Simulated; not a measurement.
# TmB6, a composed functional: a self-consistent calculation at fixed positions

Program: an electronic-structure code (development build), plane waves with its own PAW datasets. The cell is a known structure type with other elements put in, at an estimated volume. It was generated, and needn't be a real material.

## Input

Lengths are in Å, energies in eV and positions fractional. Keys for the starting density, mixing and convergence are left out.

```yaml
crystal:
  lattice:
    - [4.11944687, 0.0, 0.0]
    - [0.0, 4.11944687, 0.0]
    - [0.0, 0.0, 4.11944687]
  atoms:
    - { symbol: Tm, position: [0.5, 0.5, 0.5] }
    - { symbol: B, position: [0.0, 0.0, 0.293] }
    - { symbol: B, position: [0.0, 0.0, 0.707] }
    - { symbol: B, position: [0.293, 0.0, 0.0] }
    - { symbol: B, position: [0.707, 0.0, 0.0] }
    - { symbol: B, position: [0.0, 0.293, 0.0] }
    - { symbol: B, position: [0.0, 0.707, 0.0] }
kpoints:
  mp_grid: { grid: [5, 5, 5], shift: [0.5, 0.5, 0.5] }
magnetization:
  spin_polarized: false
scf:
  occupations: { method: fermi_dirac }
  lower_state_search: "off"
hamiltonian:
  pseudopotentials: { kind: paw }
  xc: { exchange: { b88: 0.45, rpbe: 0.55 }, correlation: lyp }
basis:
  ecutwfc: 420
```

## Result

- Free energy: -13865.2441 eV per cell, -1980.7492 eV per atom (its zero depends on the PAW datasets)
- Energy extrapolated to zero smearing: -13865.0599 eV per cell
- Valence electrons: 41
- k-points at the start of the run: 10
- Spin: not polarised

Electrons near each atom are the smooth valence density's integral over a sphere (radii in Å: Tm 1.40, B 1.15). The spheres may overlap, only waves up to 11 Å⁻¹ are summed, and the values aren't ionic charges.

| Atom | Electrons |
|---|---|
| Tm 1 | 20.79 |
| B 2 | 3.70 |
| B 3 | 3.70 |
| B 4 | 3.70 |
| B 5 | 3.70 |
| B 6 | 3.70 |
| B 7 | 3.70 |

Long-wave Fourier components of the smooth valence density, as its integral over the cell times exp(-iG·r), in electrons:

| h k l | d, Å | Re | Im |
|---|---|---|---|
| 0 0 1 | 4.119 | -11.1 | 0.00 |
| 0 1 0 | 4.119 | -11.1 | 0.00 |
| 1 0 0 | 4.119 | -11.1 | 0.00 |
| 0 1 1 | 2.913 | 16.8 | 0.00 |
| 0 1 -1 | 2.913 | 16.8 | 0.00 |
| 1 0 1 | 2.913 | 16.8 | 0.00 |
| 1 0 -1 | 2.913 | 16.8 | 0.00 |
| 1 1 0 | 2.913 | 16.8 | 0.00 |
| 1 -1 0 | 2.913 | 16.8 | 0.00 |
| 1 1 1 | 2.378 | -15.2 | 0.00 |
| 1 1 -1 | 2.378 | -15.2 | 0.00 |
| 1 -1 1 | 2.378 | -15.2 | 0.00 |
| 1 -1 -1 | 2.378 | -15.2 | 0.00 |
| 0 0 2 | 2.060 | 13.5 | 0.00 |

This state isn't known to be the ground state.
